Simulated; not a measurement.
# KCrF6Rb2, PBE0: a self-consistent calculation at fixed positions

Program: an electronic-structure code (development build), plane waves with its own PAW datasets. The cell is a known structure type with other elements put in, at an estimated volume. It was generated, and needn't be a real material.

## Input

Lengths are in Å, energies in eV and positions fractional. Keys for the starting density, mixing and convergence are left out.

```yaml
crystal:
  lattice:
    - [0.0, 4.51838, 4.51838]
    - [4.51838, 0.0, 4.51838]
    - [4.51838, 4.51838, 0.0]
  atoms:
    - { symbol: K, position: [0.5, 0.5, 0.5] }
    - { symbol: Cr, position: [0.0, 0.0, 0.0] }
    - { symbol: F, position: [0.785, 0.215, 0.215] }
    - { symbol: F, position: [0.215, 0.785, 0.215] }
    - { symbol: F, position: [0.215, 0.785, 0.785] }
    - { symbol: F, position: [0.785, 0.215, 0.785] }
    - { symbol: F, position: [0.215, 0.215, 0.785] }
    - { symbol: F, position: [0.785, 0.785, 0.215] }
    - { symbol: Rb, position: [0.25, 0.25, 0.25] }
    - { symbol: Rb, position: [0.75, 0.75, 0.75] }
kpoints:
  mp_grid: { grid: [2, 2, 2], shift: [0, 0, 0] }
magnetization:
  spin_polarized: false
scf:
  occupations: { method: fermi_dirac }
hamiltonian:
  pseudopotentials: { kind: paw }
  xc: pbe0
basis:
  ecutwfc: 420
```

## Result

The hybrid ran on the mesh above. Its free energy and density were then corrected to a 4×4×4 mesh, by adding the change that a PBE run showed between the two meshes.

- Free energy: -16312.1201 eV per cell, -1631.2120 eV per atom (its zero depends on the PAW datasets)
- Valence electrons: 83
- k-points at the start of the run: 3
- Spin: not polarised

Electrons near each atom are the smooth valence density's integral over a sphere (radii in Å: K 1.40, Cr 1.40, F 0.96, Rb 1.40). The spheres may overlap, only waves up to 11 Å⁻¹ are summed, and the values aren't ionic charges.

| Atom | Electrons |
|---|---|
| K 1 | 7.89 |
| Cr 2 | 14.01 |
| F 3 | 6.74 |
| F 4 | 6.74 |
| F 5 | 6.74 |
| F 6 | 6.74 |
| F 7 | 6.74 |
| F 8 | 6.74 |
| Rb 9 | 7.44 |
| Rb 10 | 7.44 |

Long-wave Fourier components of the smooth valence density, as its integral over the cell times exp(-iG·r), in electrons:

| h k l | d, Å | Re | Im |
|---|---|---|---|
| 0 0 1 | 5.217 | 13.3 | 0.00 |
| 0 1 0 | 5.217 | 13.3 | 0.00 |
| 1 0 0 | 5.217 | 13.3 | 0.00 |
| 1 1 1 | 5.217 | 13.3 | 0.00 |
| 0 1 1 | 4.518 | 19.8 | 0.00 |
| 1 0 1 | 4.518 | 19.8 | 0.00 |
| 1 1 0 | 4.518 | 19.8 | 0.00 |
| 0 1 -1 | 3.195 | 14.6 | 0.00 |
| 1 0 -1 | 3.195 | 14.6 | 0.00 |
| 1 1 2 | 3.195 | 14.6 | 0.00 |
| 1 2 1 | 3.195 | 14.6 | 0.00 |
| 1 -1 0 | 3.195 | 14.6 | 0.00 |
| 2 1 1 | 3.195 | 14.6 | 0.00 |
| 0 1 2 | 2.725 | 2.11 | 0.00 |

This state isn't known to be the ground state.
